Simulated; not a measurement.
# F12Cd2Ni, r2SCAN: a self-consistent calculation at fixed positions

Program: an electronic-structure code (development build), plane waves with its own PAW datasets. The cell is a slab in vacuum. It was generated, and needn't be a real material.

## Input

Lengths are in Å, energies in eV and positions fractional. Keys for the starting density, mixing and convergence are left out.

```yaml
crystal:
  lattice:
    - [4.938824, 0.0, 0.0]
    - [2.15984, 4.790908, 0.0]
    - [0.0, 0.0, 24.5763689]
  atoms:
    - { symbol: F, position: [0.273131, 0.445136, 0.49199278] }
    - { symbol: F, position: [0.685159, 0.756306, 0.34586069] }
    - { symbol: F, position: [0.058666, 0.039313, 0.51467165] }
    - { symbol: F, position: [0.728994, 0.671664, 0.65413931] }
    - { symbol: F, position: [0.638595, 0.906878, 0.46195113] }
    - { symbol: F, position: [0.294248, 0.293817, 0.37207623] }
    - { symbol: F, position: [0.683291, 0.511659, 0.54655891] }
    - { symbol: F, position: [0.104083, 0.170513, 0.62615451] }
    - { symbol: Cd, position: [0.642536, 0.277895, 0.49871016] }
    - { symbol: Cd, position: [0.276562, 0.995693, 0.34603312] }
    - { symbol: F, position: [0.579315, 0.082348, 0.5606834] }
    - { symbol: F, position: [0.18834, 0.621573, 0.61187729] }
    - { symbol: F, position: [0.751677, 0.375188, 0.42624763] }
    - { symbol: F, position: [0.193356, 0.862177, 0.3982462] }
    - { symbol: Ni, position: [0.381847, 0.860777, 0.58662675] }
kpoints:
  mp_grid: { grid: [4, 4, 1], shift: [0.5, 0.5, 0.0] }
magnetization:
  spin_polarized: false
scf:
  occupations: { method: fermi_dirac }
  lower_state_search: "off"
hamiltonian:
  pseudopotentials: { kind: paw }
  xc: r2scan
efield:
  axis: 3
  dipole_correction: true
basis:
  ecutwfc: 500
```

## Result

- Free energy: -32070.6374 eV per cell, -2138.0425 eV per atom (its zero depends on the PAW datasets)
- Energy extrapolated to zero smearing: -32070.3721 eV per cell
- Valence electrons: 142
- k-points at the start of the run: 8
- Spin: not polarised

Electrons near each atom are the smooth valence density's integral over a sphere (radii in Å: F 0.96, Cd 1.40, Ni 1.38). The spheres may overlap, only waves up to 11 Å⁻¹ are summed, and the values aren't ionic charges.

| Atom | Electrons |
|---|---|
| F 1 | 6.80 |
| F 2 | 6.69 |
| F 3 | 6.64 |
| F 4 | 6.39 |
| F 5 | 6.52 |
| F 6 | 6.78 |
| F 7 | 6.78 |
| F 8 | 6.51 |
| Cd 9 | 20.44 |
| Cd 10 | 20.70 |
| F 11 | 6.73 |
| F 12 | 6.50 |
| F 13 | 6.59 |
| F 14 | 6.94 |
| Ni 15 | 17.32 |

Long-wave Fourier components of the smooth valence density, as its integral over the cell times exp(-iG·r), in electrons:

| h k l | d, Å | Re | Im |
|---|---|---|---|
| 0 0 1 | 24.576 | -115 | -6.74 |
| 0 0 2 | 12.288 | 53.1 | 2.38 |
| 0 0 3 | 8.192 | 2.91 | 12.4 |
| 0 0 4 | 6.144 | -22.5 | -25.2 |
| 0 0 5 | 4.915 | 6.37 | 23.6 |
| 0 1 0 | 4.791 | 21.8 | -1.68 |
| 0 1 1 | 4.702 | -20.1 | -4.43 |
| 0 1 -1 | 4.702 | -8.86 | 17.7 |
| 1 0 0 | 4.502 | -26.6 | -11.7 |
| 0 1 2 | 4.464 | 7.89 | -7.71 |
| 0 1 -2 | 4.464 | -11.2 | -27.2 |
| 1 0 1 | 4.429 | 15.4 | 5.99 |
| 1 0 -1 | 4.429 | 31.7 | 2.71 |
| 1 1 0 | 4.272 | 4.27 | -28.8 |

This state isn't known to be the ground state.
